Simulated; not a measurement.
# Rh3Ho3In3, r2SCAN: a self-consistent calculation at fixed positions

Program: an electronic-structure code (development build), plane waves with its own PAW datasets. The cell matches entry 1534762 of the Crystallography Open Database, at 0.992 times its volume per atom.

## Input

Lengths are in Å, energies in eV and positions fractional. Keys for the starting density, mixing and convergence are left out.

```yaml
crystal:
  lattice:
    - [7.451441, 0.0, 0.0]
    - [-3.72572, 6.453139, 0.0]
    - [0.0, 0.0, 3.846536]
  atoms:
    - { symbol: Rh, position: [0.3333, 0.6667, 0.0] }
    - { symbol: Rh, position: [0.6667, 0.3333, 0.0] }
    - { symbol: Ho, position: [0.40603, 0.0, 0.5] }
    - { symbol: Ho, position: [0.59397, 0.59397, 0.5] }
    - { symbol: Ho, position: [0.0, 0.40603, 0.5] }
    - { symbol: In, position: [0.7427, 0.0, 0.0] }
    - { symbol: In, position: [0.2573, 0.2573, 0.0] }
    - { symbol: In, position: [0.0, 0.7427, 0.0] }
    - { symbol: Rh, position: [0.0, 0.0, 0.5] }
kpoints:
  mp_grid: { grid: [3, 3, 5], shift: [0.0, 0.0, 0.5] }
magnetization:
  spin_polarized: false
scf:
  occupations: { method: fermi_dirac }
  lower_state_search: standard
hamiltonian:
  pseudopotentials: { kind: paw }
  xc: r2scan
basis:
  ecutwfc: 500
```

## Result

- Free energy: -70071.9974 eV per cell, -7785.7775 eV per atom (its zero depends on the PAW datasets)
- Energy extrapolated to zero smearing: -70071.4169 eV per cell
- Valence electrons: 153
- k-points at the start of the run: 23 (the crystal's symmetry wasn't imposed)
- Spin: not polarised

Electrons near each atom are the smooth valence density's integral over a sphere (radii in Å: Rh 1.40, Ho 1.40, In 1.40). The spheres may overlap, only waves up to 11 Å⁻¹ are summed, and the values aren't ionic charges.

| Atom | Electrons |
|---|---|
| Rh 1 | 16.35 |
| Rh 2 | 16.35 |
| Ho 3 | 18.96 |
| Ho 4 | 18.96 |
| Ho 5 | 18.96 |
| In 6 | 11.67 |
| In 7 | 11.67 |
| In 8 | 11.67 |
| Rh 9 | 16.46 |

Long-wave Fourier components of the smooth valence density, as its integral over the cell times exp(-iG·r), in electrons:

| h k l | d, Å | Re | Im |
|---|---|---|---|
| 0 1 0 | 6.453 | -2.06 | 0.00 |
| 1 0 0 | 6.453 | -2.06 | 0.00 |
| 1 -1 0 | 6.453 | -2.08 | 0.00 |
| 0 0 1 | 3.846 | -6.74 | 0.00 |
| 1 1 0 | 3.726 | 8.26 | -12.7 |
| 1 -2 0 | 3.726 | 8.27 | -12.7 |
| 2 -1 0 | 3.726 | 8.27 | 12.7 |
| 0 1 1 | 3.304 | -6.34 | 0.00 |
| 0 1 -1 | 3.304 | -6.34 | 0.00 |
| 1 0 1 | 3.304 | -6.34 | 0.00 |
| 1 0 -1 | 3.304 | -6.34 | 0.00 |
| 1 -1 1 | 3.304 | -6.35 | 0.00 |
| 1 -1 -1 | 3.304 | -6.35 | 0.00 |
| 0 2 0 | 3.227 | 17.0 | 0.00 |

This state isn't known to be the ground state.
